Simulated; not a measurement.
# N2H8Cl2, a composed functional: a self-consistent calculation at fixed positions

Program: an electronic-structure code (development build), plane waves with its own PAW datasets. The cell is a slab in vacuum. It was generated, and needn't be a real material.

## Input

Lengths are in Å, energies in eV and positions fractional. Keys for the starting density, mixing and convergence are left out.

```yaml
crystal:
  lattice:
    - [8.114209, 0.0, 0.0]
    - [0.003206, 5.038166, 0.0]
    - [0.0, 0.0, 12.701789]
  atoms:
    - { symbol: "N", position: [0.373645, 0.891292, 0.303039] }
    - { symbol: "N", position: [0.882832, 0.391878, 0.186632] }
    - { symbol: H, position: [0.23323, 0.892248, 0.302919] }
    - { symbol: H, position: [0.734431, 0.400112, 0.175843] }
    - { symbol: H, position: [0.428475, 0.09052, 0.259617] }
    - { symbol: H, position: [0.926542, 0.569287, 0.226725] }
    - { symbol: H, position: [0.421719, 0.391194, 0.039533] }
    - { symbol: H, position: [0.916548, 0.207456, 0.228061] }
    - { symbol: H, position: [0.417671, 0.704438, 0.254669] }
    - { symbol: H, position: [0.915919, 0.391686, 0.10294] }
    - { symbol: Cl, position: [0.002843, 0.883969, 0.297807] }
    - { symbol: Cl, position: [0.504208, 0.403806, 0.179515] }
kpoints:
  mp_grid: { grid: [3, 4, 1], shift: [0.5, 0.0, 0.0] }
magnetization:
  spin_polarized: false
scf:
  occupations: { method: fermi_dirac, width: 0.0176 }
  lower_state_search: "off"
hamiltonian:
  pseudopotentials: { kind: paw }
  xc: { exchange: slater, correlation: none }
basis:
  ecutwfc: 420
```

## Result

- Free energy: -2852.4832 eV per cell, -237.7069 eV per atom (its zero depends on the PAW datasets)
- Energy extrapolated to zero smearing: -2852.4768 eV per cell
- Valence electrons: 32
- k-points at the start of the run: 7
- Spin: not polarised

Electrons near each atom are the smooth valence density's integral over a sphere (radii in Å: N 1.02, H 0.66, Cl 1.28). The spheres may overlap, only waves up to 11 Å⁻¹ are summed, and the values aren't ionic charges.

| Atom | Electrons |
|---|---|
| N 1 | 4.92 |
| N 2 | 5.32 |
| H 3 | 0.76 |
| H 4 | 0.68 |
| H 5 | 0.66 |
| H 6 | 0.82 |
| H 7 | 0.40 |
| H 8 | 0.79 |
| H 9 | 0.73 |
| H 10 | 0.80 |
| Cl 11 | 6.16 |
| Cl 12 | 6.06 |

Long-wave Fourier components of the smooth valence density, as its integral over the cell times exp(-iG·r), in electrons:

| h k l | d, Å | Re | Im |
|---|---|---|---|
| 0 0 1 | 12.702 | 2.83 | -28.1 |
| 1 0 0 | 8.114 | 0.19 | -0.24 |
| 1 0 1 | 6.838 | -2.17 | 2.46 |
| 1 0 -1 | 6.838 | -1.75 | 3.88 |
| 0 0 2 | 6.351 | -19.1 | -3.18 |
| 0 1 0 | 5.038 | -1.27 | -0.12 |
| 1 0 2 | 5.001 | 4.31 | 2.78 |
| 1 0 -2 | 5.001 | -7.11 | -1.97 |
| 0 1 1 | 4.683 | -6.38 | -5.11 |
| 0 1 -1 | 4.683 | -7.45 | -5.77 |
| 1 1 0 | 4.281 | 7.43 | -4.31 |
| 1 -1 0 | 4.279 | -2.58 | -8.00 |
| 0 0 3 | 4.234 | -1.63 | 9.92 |
| 1 1 1 | 4.057 | -3.60 | -6.56 |

This state isn't known to be the ground state.
